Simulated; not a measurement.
# TbSi, r2SCAN: a self-consistent calculation at fixed positions

Program: an electronic-structure code (development build), plane waves with its own PAW datasets. The system is an isolated atom, molecule or cluster in a periodic box.

## Input

Lengths are in Å, energies in eV and positions fractional. Keys for the starting density, mixing and convergence are left out.

```yaml
crystal:
  lattice:
    - [8.438579, 0.0, 0.0]
    - [0.0, 11.075577, 0.0]
    - [0.0, 0.0, 12.817349]
  atoms:
    - { symbol: Tb, position: [0.152405, 0.06779, 0.107508] }
    - { symbol: Si, position: [0.133473, 0.165089, 0.353351] }
kpoints:
  mp_grid: { grid: [1, 1, 1], shift: [0.0, 0.0, 0.0] }
magnetization:
  spin_polarized: false
scf:
  occupations: { method: fermi_dirac }
hamiltonian:
  pseudopotentials: { kind: paw }
  xc: r2scan
basis:
  ecutwfc: 500
```

## Result

- Free energy: -10583.6933 eV per cell, -5291.8466 eV per atom (its zero depends on the PAW datasets)
- Energy extrapolated to zero smearing: -10583.4138 eV per cell
- Valence electrons: 23
- k-points at the start of the run: 1
- Spin: not polarised

Electrons near each atom are the smooth valence density's integral over a sphere (radii in Å: Tb 1.40, Si 1.40). The spheres may overlap, only waves up to 11 Å⁻¹ are summed, and the values aren't ionic charges.

| Atom | Electrons |
|---|---|
| Tb 1 | 16.69 |
| Si 2 | 2.62 |

Long-wave Fourier components of the smooth valence density, as its integral over the cell times exp(-iG·r), in electrons:

| h k l | d, Å | Re | Im |
|---|---|---|---|
| 0 0 1 | 12.817 | 11.6 | -14.5 |
| 0 1 0 | 11.076 | 18.2 | -10.7 |
| 1 0 0 | 8.439 | 12.3 | -16.7 |
| 0 1 1 | 8.380 | 4.15 | -15.0 |
| 0 1 -1 | 8.380 | 18.0 | 7.53 |
| 1 0 1 | 7.048 | -4.34 | -16.9 |
| 1 0 -1 | 7.048 | 16.7 | -1.37 |
| 1 1 0 | 6.712 | 2.12 | -19.3 |
| 1 -1 0 | 6.712 | 17.4 | -7.75 |
| 0 0 2 | 6.409 | 2.50 | -12.9 |
| 1 1 1 | 5.946 | -9.29 | -11.8 |
| 1 1 -1 | 5.946 | 15.0 | -9.46 |
| 1 -1 1 | 5.946 | 4.45 | -17.7 |
| 1 -1 -1 | 5.946 | 13.7 | 4.34 |

This state isn't known to be the ground state.
